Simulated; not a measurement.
# Os4Br8, r2SCAN: a self-consistent calculation at fixed positions

Program: an electronic-structure code (development build), plane waves with its own PAW datasets. The cell is a known structure type with other elements put in, at an estimated volume. It was generated, and needn't be a real material.

## Input

Lengths are in Å, energies in eV and positions fractional. Keys for the starting density, mixing and convergence are left out.

```yaml
crystal:
  lattice:
    - [6.225154, 0.0, 0.0]
    - [0.0, 6.225154, 0.0]
    - [0.0, 0.0, 6.225154]
  atoms:
    - { symbol: Os, position: [0.0, 0.0, 0.0] }
    - { symbol: Os, position: [0.5, 0.0, 0.5] }
    - { symbol: Os, position: [0.5, 0.5, 0.0] }
    - { symbol: Os, position: [0.0, 0.5, 0.5] }
    - { symbol: Br, position: [0.382, 0.382, 0.382] }
    - { symbol: Br, position: [0.118, 0.618, 0.882] }
    - { symbol: Br, position: [0.882, 0.118, 0.618] }
    - { symbol: Br, position: [0.618, 0.882, 0.118] }
    - { symbol: Br, position: [0.618, 0.618, 0.618] }
    - { symbol: Br, position: [0.882, 0.382, 0.118] }
    - { symbol: Br, position: [0.118, 0.882, 0.382] }
    - { symbol: Br, position: [0.382, 0.118, 0.882] }
kpoints:
  mp_grid: { grid: [3, 3, 3], shift: [0.0, 0.0, 0.0] }
magnetization:
  spin_polarized: false
scf:
  occupations: { method: tetrahedron }
  lower_state_search: "off"
hamiltonian:
  pseudopotentials: { kind: paw }
  xc: r2scan
basis:
  ecutwfc: 500
```

## Result

- Free energy: -67923.5159 eV per cell, -5660.2930 eV per atom (its zero depends on the PAW datasets)
- Valence electrons: 120
- k-points at the start of the run: 4
- Spin: not polarised

Electrons near each atom are the smooth valence density's integral over a sphere (radii in Å: Os 1.40, Br 1.40). The spheres may overlap, only waves up to 11 Å⁻¹ are summed, and the values aren't ionic charges.

| Atom | Electrons |
|---|---|
| Os 1 | 14.69 |
| Os 2 | 14.69 |
| Os 3 | 14.69 |
| Os 4 | 14.69 |
| Br 5 | 6.30 |
| Br 6 | 6.30 |
| Br 7 | 6.30 |
| Br 8 | 6.30 |
| Br 9 | 6.30 |
| Br 10 | 6.30 |
| Br 11 | 6.30 |
| Br 12 | 6.30 |

Long-wave Fourier components of the smooth valence density, as its integral over the cell times exp(-iG·r), in electrons:

| h k l | d, Å | Re | Im |
|---|---|---|---|
| 1 1 1 | 3.594 | 30.7 | 0.00 |
| 1 1 -1 | 3.594 | 30.7 | 0.00 |
| 1 -1 1 | 3.594 | 30.7 | 0.00 |
| 1 -1 -1 | 3.594 | 30.7 | 0.00 |
| 0 0 2 | 3.113 | 39.7 | 0.00 |
| 0 2 0 | 3.113 | 39.7 | 0.00 |
| 2 0 0 | 3.113 | 39.7 | 0.00 |
| 0 2 1 | 2.784 | 12.9 | 0.00 |
| 0 2 -1 | 2.784 | -12.9 | 0.00 |
| 1 0 2 | 2.784 | 12.9 | 0.00 |
| 1 0 -2 | 2.784 | -12.9 | 0.00 |
| 2 1 0 | 2.784 | 12.9 | 0.00 |
| 2 -1 0 | 2.784 | -12.9 | 0.00 |
| 1 1 2 | 2.541 | -7.65 | 0.00 |

This state isn't known to be the ground state.
